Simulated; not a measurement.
# Ga2C6, r2SCAN: a self-consistent calculation at fixed positions

Program: an electronic-structure code (development build), plane waves with its own PAW datasets. The cell is a known structure type with other elements put in, at an estimated volume. It was generated, and needn't be a real material.

## Input

Lengths are in Å, energies in eV and positions fractional. Keys for the starting density, mixing and convergence are left out.

```yaml
crystal:
  lattice:
    - [4.84222, 0.0, 0.0]
    - [-2.42111, 4.193487, 0.0]
    - [0.0, 0.0, 3.908689]
  atoms:
    - { symbol: Ga, position: [0.3333, 0.6667, 0.25] }
    - { symbol: Ga, position: [0.6666, 0.3333, 0.75] }
    - { symbol: C, position: [0.833, 0.666, 0.25] }
    - { symbol: C, position: [0.167, 0.833, 0.75] }
    - { symbol: C, position: [0.334, 0.167, 0.25] }
    - { symbol: C, position: [0.167, 0.334, 0.75] }
    - { symbol: C, position: [0.833, 0.167, 0.25] }
    - { symbol: C, position: [0.666, 0.833, 0.75] }
kpoints:
  mp_grid: { grid: [4, 4, 5], shift: [0.0, 0.0, 0.0] }
magnetization:
  spin_polarized: false
scf:
  occupations: { method: fermi_dirac }
  lower_state_search: "off"
hamiltonian:
  pseudopotentials: { kind: paw }
  xc: r2scan
basis:
  ecutwfc: 500
```

## Result

- Free energy: -9063.3357 eV per cell, -1132.9170 eV per atom (its zero depends on the PAW datasets)
- Energy extrapolated to zero smearing: -9063.2876 eV per cell
- Valence electrons: 50
- k-points at the start of the run: 21
- Spin: not polarised

Electrons near each atom are the smooth valence density's integral over a sphere (radii in Å: Ga 1.40, C 1.06). The spheres may overlap, only waves up to 11 Å⁻¹ are summed, and the values aren't ionic charges.

| Atom | Electrons |
|---|---|
| Ga 1 | 12.12 |
| Ga 2 | 12.12 |
| C 3 | 3.25 |
| C 4 | 3.25 |
| C 5 | 3.25 |
| C 6 | 3.25 |
| C 7 | 3.25 |
| C 8 | 3.25 |

Long-wave Fourier components of the smooth valence density, as its integral over the cell times exp(-iG·r), in electrons:

| h k l | d, Å | Re | Im |
|---|---|---|---|
| 0 1 0 | 4.194 | -7.57 | 0.00 |
| 1 0 0 | 4.194 | -7.58 | 0.00 |
| 1 -1 0 | 4.194 | -7.58 | 0.00 |
| 0 1 1 | 2.859 | 11.6 | 0.00 |
| 0 1 -1 | 2.859 | -11.6 | 0.00 |
| 1 0 1 | 2.859 | -11.6 | 0.00 |
| 1 0 -1 | 2.859 | 11.6 | 0.00 |
| 1 -1 1 | 2.859 | 11.6 | 0.00 |
| 1 -1 -1 | 2.859 | -11.6 | 0.00 |
| 1 1 0 | 2.421 | 12.6 | 0.01 |
| 1 -2 0 | 2.421 | 12.6 | 0.01 |
| 2 -1 0 | 2.421 | 12.6 | 0.01 |
| 0 2 0 | 2.097 | -10.8 | 0.00 |
| 2 0 0 | 2.097 | -10.8 | 0.00 |

This state isn't known to be the ground state.
